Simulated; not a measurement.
# CrOCl4, PBE: a self-consistent calculation at fixed positions

Program: an electronic-structure code (development build), plane waves with its own PAW datasets. The cell is a known structure type with other elements put in, then strained and with its atoms displaced. It was generated, and needn't be a real material.

## Input

Lengths are in Å, energies in eV and positions fractional. Keys for the starting density, mixing and convergence are left out.

```yaml
crystal:
  lattice:
    - [-0.041423, -0.053947, 3.929464]
    - [4.180446, -4.256347, 1.978024]
    - [4.195697, 4.230176, -2.06595]
  atoms:
    - { symbol: Cr, position: [0.996946, 0.997704, 0.994202] }
    - { symbol: O, position: [0.546507, 0.994786, 0.008273] }
    - { symbol: Cl, position: [0.338597, 0.8059, 0.323597] }
    - { symbol: Cl, position: [0.14243, 0.672241, 0.8018] }
    - { symbol: Cl, position: [0.826509, 0.194248, 0.678769] }
    - { symbol: Cl, position: [0.015677, 0.330177, 0.184164] }
kpoints:
  mp_grid: { grid: [5, 3, 3], shift: [0.5, 0.5, 0.5] }
magnetization:
  spin_polarized: true
scf:
  occupations: { method: fermi_dirac, width: 0.0932 }
hamiltonian:
  pseudopotentials: { kind: paw }
  xc: pbe
total_charge: -1
basis:
  ecutwfc: 420
```

## Result

- Free energy: -8262.5965 eV per cell, -1377.0994 eV per atom (its zero depends on the PAW datasets)
- Energy extrapolated to zero smearing: -8262.5753 eV per cell
- Valence electrons: 49
- k-points at the start of the run: 23
- Spin: collinear
- Total spin moment of the cell: about 1.0 μB

Electrons near each atom are the smooth valence density's integral over a sphere (radii in Å: Cr 1.40, O 0.95, Cl 1.28). The spheres may overlap, only waves up to 11 Å⁻¹ are summed, and the values aren't ionic charges. The spin moments are the program's own, from other spheres that don't overlap.

| Atom | Electrons | Spin moment, μB |
|---|---|---|
| Cr 1 | 13.99 | 1.07 |
| O 2 | 5.53 | -0.24 |
| Cl 3 | 6.21 | -0.02 |
| Cl 4 | 6.21 | -0.01 |
| Cl 5 | 6.22 | -0.02 |
| Cl 6 | 6.21 | -0.03 |

Long-wave Fourier components of the smooth valence density, as its integral over the cell times exp(-iG·r), in electrons:

| h k l | d, Å | Re | Im |
|---|---|---|---|
| 0 1 0 | 5.961 | 16.2 | 0.41 |
| 0 0 1 | 5.922 | 16.8 | 0.36 |
| 0 1 -1 | 4.215 | 12.5 | -0.21 |
| 0 1 1 | 4.187 | 13.0 | 0.04 |
| 1 1 -1 | 3.598 | 11.6 | -2.76 |
| 1 0 -1 | 3.585 | 12.2 | -2.73 |
| 1 1 0 | 3.527 | 11.6 | -1.90 |
| 1 0 0 | 3.523 | 12.1 | -1.96 |
| 0 2 0 | 2.981 | 4.35 | 0.62 |
| 0 0 2 | 2.961 | 4.08 | -0.15 |
| 1 1 -2 | 2.761 | 3.64 | 0.44 |
| 1 0 -2 | 2.752 | -4.20 | 5.73 |
| 1 2 -1 | 2.742 | -4.65 | 6.30 |
| 1 -1 -1 | 2.725 | 3.76 | 1.54 |

This state isn't known to be the ground state.
